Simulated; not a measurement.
# Ba6N4In4, PBE: a self-consistent calculation at fixed positions

Program: an electronic-structure code (development build), plane waves with its own PAW datasets. The cell is a known structure type with other elements put in, at an estimated volume. It was generated, and needn't be a real material.

## Input

Lengths are in Å, energies in eV and positions fractional. Keys for the starting density, mixing and convergence are left out.

```yaml
crystal:
  lattice:
    - [9.922067, 0.0, 0.0]
    - [0.0, 4.173836, 0.0]
    - [-4.176724, 0.0, 9.581556]
  atoms:
    - { symbol: Ba, position: [0.0287, 0.25, 0.1739] }
    - { symbol: Ba, position: [0.9713, 0.75, 0.8261] }
    - { symbol: "N", position: [0.0715, 0.25, 0.6764] }
    - { symbol: "N", position: [0.9285, 0.75, 0.3236] }
    - { symbol: "N", position: [0.183, 0.25, 0.0003] }
    - { symbol: "N", position: [0.817, 0.75, 0.9997] }
    - { symbol: In, position: [0.2468, 0.25, 0.8472] }
    - { symbol: In, position: [0.7532, 0.75, 0.1528] }
    - { symbol: In, position: [0.4218, 0.25, 0.4455] }
    - { symbol: In, position: [0.5782, 0.75, 0.5545] }
    - { symbol: Ba, position: [0.6143, 0.25, 0.8558] }
    - { symbol: Ba, position: [0.3857, 0.75, 0.1442] }
    - { symbol: Ba, position: [0.8123, 0.25, 0.4416] }
    - { symbol: Ba, position: [0.1877, 0.75, 0.5584] }
kpoints:
  mp_grid: { grid: [2, 4, 2], shift: [0.5, 0.5, 0.5] }
magnetization:
  spin_polarized: false
scf:
  occupations: { method: fermi_dirac }
  lower_state_search: "off"
hamiltonian:
  pseudopotentials: { kind: paw }
  xc: pbe
basis:
  ecutwfc: 420
```

## Result

- Free energy: -59627.5695 eV per cell, -4259.1121 eV per atom (its zero depends on the PAW datasets)
- Energy extrapolated to zero smearing: -59627.4282 eV per cell
- Valence electrons: 132
- k-points at the start of the run: 4
- Spin: not polarised

Electrons near each atom are the smooth valence density's integral over a sphere (radii in Å: Ba 1.40, N 1.02, In 1.40). The spheres may overlap, only waves up to 11 Å⁻¹ are summed, and the values aren't ionic charges.

| Atom | Electrons |
|---|---|
| Ba 1 | 7.40 |
| Ba 2 | 7.40 |
| N 3 | 4.75 |
| N 4 | 4.75 |
| N 5 | 4.75 |
| N 6 | 4.75 |
| In 7 | 12.09 |
| In 8 | 12.09 |
| In 9 | 11.66 |
| In 10 | 11.66 |
| Ba 11 | 7.38 |
| Ba 12 | 7.38 |
| Ba 13 | 7.40 |
| Ba 14 | 7.40 |

Long-wave Fourier components of the smooth valence density, as its integral over the cell times exp(-iG·r), in electrons:

| h k l | d, Å | Re | Im |
|---|---|---|---|
| 0 0 1 | 9.582 | -1.11 | 0.00 |
| 1 0 0 | 9.095 | 2.51 | 0.00 |
| 1 0 -1 | 8.509 | 0.28 | 0.00 |
| 1 0 1 | 5.577 | 26.4 | 0.00 |
| 1 0 -2 | 5.177 | -21.5 | 0.00 |
| 2 0 -1 | 4.944 | -38.4 | 0.00 |
| 0 0 2 | 4.791 | 11.8 | 0.00 |
| 2 0 0 | 4.548 | -4.72 | 0.00 |
| 2 0 -2 | 4.255 | 6.61 | 0.00 |
| 0 1 1 | 3.826 | 11.5 | 0.00 |
| 0 1 -1 | 3.826 | -11.5 | 0.00 |
| 1 1 0 | 3.793 | -24.1 | 0.00 |
| 1 -1 0 | 3.793 | 24.1 | 0.00 |
| 1 1 -1 | 3.747 | -10.1 | 0.00 |

This state isn't known to be the ground state.
